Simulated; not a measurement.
# Cu2Ir4S8, PBE: a self-consistent calculation at fixed positions

Program: an electronic-structure code (development build), plane waves with its own PAW datasets. The cell is a slab in vacuum. It was generated, and needn't be a real material.

## Input

Lengths are in Å, energies in eV and positions fractional. Keys for the starting density, mixing and convergence are left out.

```yaml
crystal:
  lattice:
    - [7.012009, 0.0, 0.0]
    - [0.301883, -6.692634, 0.0]
    - [0.0, 0.0, 21.59634632]
  atoms:
    - { symbol: Cu, position: [0.943906, 0.050483, 0.41102643] }
    - { symbol: Cu, position: [0.452967, 0.051827, 0.53302958] }
    - { symbol: Ir, position: [0.934308, 0.299012, 0.58678614] }
    - { symbol: Ir, position: [0.692602, 0.569174, 0.46513483] }
    - { symbol: Ir, position: [0.922735, 0.801678, 0.57890461] }
    - { symbol: Ir, position: [0.197937, 0.582949, 0.46653602] }
    - { symbol: S, position: [0.427859, 0.807934, 0.45658783] }
    - { symbol: S, position: [0.703031, 0.557184, 0.57742887] }
    - { symbol: S, position: [0.445845, 0.315405, 0.46025655] }
    - { symbol: S, position: [0.187816, 0.567793, 0.57505597] }
    - { symbol: S, position: [0.955941, 0.299384, 0.47923667] }
    - { symbol: S, position: [0.704537, 0.043057, 0.58897357] }
    - { symbol: S, position: [0.951513, 0.792307, 0.4699595] }
    - { symbol: S, position: [0.202203, 0.053224, 0.58786383] }
kpoints:
  mp_grid: { grid: [3, 3, 1], shift: [0.5, 0.5, 0.0] }
magnetization:
  spin_polarized: false
scf:
  occupations: { method: fermi_dirac }
hamiltonian:
  pseudopotentials: { kind: paw }
  xc: pbe
basis:
  ecutwfc: 420
```

## Result

- Free energy: -68205.7344 eV per cell, -4871.8382 eV per atom (its zero depends on the PAW datasets)
- Energy extrapolated to zero smearing: -68205.5401 eV per cell
- Valence electrons: 154
- k-points at the start of the run: 5
- Spin: not polarised

Electrons near each atom are the smooth valence density's integral over a sphere (radii in Å: Cu 1.40, Ir 1.40, S 1.32). The spheres may overlap, only waves up to 11 Å⁻¹ are summed, and the values aren't ionic charges.

| Atom | Electrons |
|---|---|
| Cu 1 | 18.46 |
| Cu 2 | 18.96 |
| Ir 3 | 15.97 |
| Ir 4 | 15.89 |
| Ir 5 | 16.18 |
| Ir 6 | 16.19 |
| S 7 | 5.44 |
| S 8 | 5.45 |
| S 9 | 5.28 |
| S 10 | 5.33 |
| S 11 | 5.42 |
| S 12 | 5.63 |
| S 13 | 5.78 |
| S 14 | 5.35 |

Long-wave Fourier components of the smooth valence density, as its integral over the cell times exp(-iG·r), in electrons:

| h k l | d, Å | Re | Im |
|---|---|---|---|
| 0 0 1 | 21.596 | -140 | 10.2 |
| 0 0 2 | 10.798 | 103 | -15.5 |
| 0 0 3 | 7.199 | -54.4 | 13.2 |
| 1 0 0 | 7.005 | 27.2 | 13.0 |
| 0 1 0 | 6.693 | 7.17 | 3.50 |
| 1 0 1 | 6.663 | -24.1 | -7.94 |
| 1 0 -1 | 6.663 | -18.6 | -12.8 |
| 0 1 1 | 6.393 | -2.61 | -3.36 |
| 0 1 -1 | 6.393 | -6.68 | -5.30 |
| 1 0 2 | 5.877 | 10.5 | 0.11 |
| 1 0 -2 | 5.877 | 1.67 | 6.89 |
| 0 1 2 | 5.689 | -5.82 | 2.88 |
| 0 1 -2 | 5.689 | 2.06 | 9.78 |
| 0 0 4 | 5.399 | 9.10 | -4.75 |

This state isn't known to be the ground state.
